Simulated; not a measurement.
# N8Be4Si4, r2SCAN: a self-consistent calculation at fixed positions

Program: an electronic-structure code (development build), plane waves with its own PAW datasets. The cell is strained, with displaced atoms. It was generated, and needn't be a real material.

## Input

Lengths are in Å, energies in eV and positions fractional. Keys for the starting density, mixing and convergence are left out.

```yaml
crystal:
  lattice:
    - [4.968417, 0.205078, 0.059203]
    - [0.236805, 5.732681, 0.052538]
    - [0.055598, 0.042729, 4.473885]
  atoms:
    - { symbol: "N", position: [0.081699, 0.135544, 0.371812] }
    - { symbol: "N", position: [0.924363, 0.871593, 0.867019] }
    - { symbol: "N", position: [0.420452, 0.628735, 0.877691] }
    - { symbol: "N", position: [0.569208, 0.371754, 0.386703] }
    - { symbol: Be, position: [0.081489, 0.637032, 0.977219] }
    - { symbol: Be, position: [0.928799, 0.381022, 0.495023] }
    - { symbol: Be, position: [0.419567, 0.117771, 0.494562] }
    - { symbol: Be, position: [0.589476, 0.872514, 0.980011] }
    - { symbol: "N", position: [0.078421, 0.632337, 0.371497] }
    - { symbol: "N", position: [0.936055, 0.375177, 0.870271] }
    - { symbol: "N", position: [0.424914, 0.137314, 0.844129] }
    - { symbol: "N", position: [0.572235, 0.86259, 0.386539] }
    - { symbol: Si, position: [0.086964, 0.131359, 0.988405] }
    - { symbol: Si, position: [0.91511, 0.885495, 0.494223] }
    - { symbol: Si, position: [0.425315, 0.61687, 0.517615] }
    - { symbol: Si, position: [0.586877, 0.383321, 0.994132] }
kpoints:
  mp_grid: { grid: [4, 3, 4], shift: [0.5, 0.5, 0.0] }
magnetization:
  spin_polarized: false
scf:
  occupations: { method: fermi_dirac }
  lower_state_search: "off"
hamiltonian:
  pseudopotentials: { kind: paw }
  xc: r2scan
basis:
  ecutwfc: 500
```

## Result

- Free energy: -6027.6624 eV per cell, -376.7289 eV per atom (its zero depends on the PAW datasets)
- Energy extrapolated to zero smearing: -6027.6624 eV per cell
- Valence electrons: 64
- k-points at the start of the run: 24
- Spin: not polarised

Electrons near each atom are the smooth valence density's integral over a sphere (radii in Å: N 1.02, Be 1.31, Si 1.40). The spheres may overlap, only waves up to 11 Å⁻¹ are summed, and the values aren't ionic charges.

| Atom | Electrons |
|---|---|
| N 1 | 5.38 |
| N 2 | 5.43 |
| N 3 | 5.54 |
| N 4 | 5.41 |
| Be 5 | 3.85 |
| Be 6 | 3.71 |
| Be 7 | 4.12 |
| Be 8 | 3.33 |
| N 9 | 5.33 |
| N 10 | 5.43 |
| N 11 | 5.34 |
| N 12 | 5.35 |
| Si 13 | 5.85 |
| Si 14 | 5.85 |
| Si 15 | 6.30 |
| Si 16 | 5.61 |

Long-wave Fourier components of the smooth valence density, as the integral over the cell of the density times exp(-iG·r), in electrons:

| h k l | d, Å | Re | Im |
|---|---|---|---|
| 0 1 0 | 5.717 | -0.62 | 0.01 |
| 1 0 0 | 4.955 | -0.07 | -0.77 |
| 0 0 1 | 4.472 | -1.25 | 1.62 |
| 1 1 0 | 3.906 | 1.47 | 0.14 |
| 1 -1 0 | 3.601 | 2.31 | 0.34 |
| 0 1 1 | 3.553 | -0.17 | -1.14 |
| 0 1 -1 | 3.494 | -0.89 | -1.63 |
| 1 0 1 | 3.359 | 0.95 | -0.57 |
| 1 0 -1 | 3.282 | 1.11 | 0.48 |
| 1 1 1 | 2.987 | -0.15 | -0.95 |
| 1 1 -1 | 2.899 | 1.04 | -0.02 |
| 0 2 0 | 2.859 | -2.12 | 0.02 |
| 1 -1 1 | 2.813 | 0.21 | 0.03 |
| 1 -1 -1 | 2.797 | -0.25 | 0.22 |

This state isn't known to be the ground state.
